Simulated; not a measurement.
# MoCl6In2, HSE06: a self-consistent calculation at fixed positions

Program: an electronic-structure code (development build), plane waves with its own PAW datasets. The cell is a known structure type with other elements put in, at an estimated volume. It was generated, and needn't be a real material.

## Input

Lengths are in Å, energies in eV and positions fractional. Keys for the starting density, mixing and convergence are left out.

```yaml
crystal:
  lattice:
    - [0.0, 4.716378, 4.716378]
    - [4.716378, 0.0, 4.716378]
    - [4.716378, 4.716378, 0.0]
  atoms:
    - { symbol: Mo, position: [0.0, 0.0, 0.0] }
    - { symbol: Cl, position: [0.765, 0.235, 0.235] }
    - { symbol: Cl, position: [0.235, 0.765, 0.235] }
    - { symbol: Cl, position: [0.235, 0.765, 0.765] }
    - { symbol: Cl, position: [0.765, 0.235, 0.765] }
    - { symbol: Cl, position: [0.235, 0.235, 0.765] }
    - { symbol: Cl, position: [0.765, 0.765, 0.235] }
    - { symbol: In, position: [0.25, 0.25, 0.25] }
    - { symbol: In, position: [0.75, 0.75, 0.75] }
kpoints:
  mp_grid: { grid: [2, 2, 2], shift: [0, 0, 0] }
magnetization:
  spin_polarized: false
scf:
  occupations: { method: fermi_dirac }
hamiltonian:
  pseudopotentials: { kind: paw }
  xc: hse06
basis:
  ecutwfc: 420
```

## Result

The hybrid ran on the mesh above. Its free energy and density were then corrected to a 4×4×4 mesh, by adding the change that a PBE run showed between the two meshes.

- Free energy: -22648.1686 eV per cell, -2516.4632 eV per atom (its zero depends on the PAW datasets)
- Valence electrons: 82
- k-points at the start of the run: 3
- Spin: not polarised

Electrons near each atom are the smooth valence density's integral over a sphere (radii in Å: Mo 1.40, Cl 1.28, In 1.40). The spheres may overlap, only waves up to 11 Å⁻¹ are summed, and the values aren't ionic charges.

| Atom | Electrons |
|---|---|
| Mo 1 | 13.43 |
| Cl 2 | 6.36 |
| Cl 3 | 6.36 |
| Cl 4 | 6.36 |
| Cl 5 | 6.36 |
| Cl 6 | 6.36 |
| Cl 7 | 6.36 |
| In 8 | 11.18 |
| In 9 | 11.18 |

Long-wave Fourier components of the smooth valence density, as its integral over the cell times exp(-iG·r), in electrons:

| h k l | d, Å | Re | Im |
|---|---|---|---|
| 0 0 1 | 5.446 | 14.5 | 0.00 |
| 0 1 0 | 5.446 | 14.5 | 0.00 |
| 1 0 0 | 5.446 | 14.5 | 0.00 |
| 1 1 1 | 5.446 | 14.5 | 0.00 |
| 0 1 1 | 4.716 | 1.44 | 0.00 |
| 1 0 1 | 4.716 | 1.44 | 0.00 |
| 1 1 0 | 4.716 | 1.44 | 0.00 |
| 0 1 -1 | 3.335 | 17.0 | 0.00 |
| 1 0 -1 | 3.335 | 17.0 | 0.00 |
| 1 1 2 | 3.335 | 17.0 | 0.00 |
| 1 2 1 | 3.335 | 17.0 | 0.00 |
| 1 -1 0 | 3.335 | 17.0 | 0.00 |
| 2 1 1 | 3.335 | 17.0 | 0.00 |
| 0 1 2 | 2.844 | 6.61 | 0.00 |

This state isn't known to be the ground state.
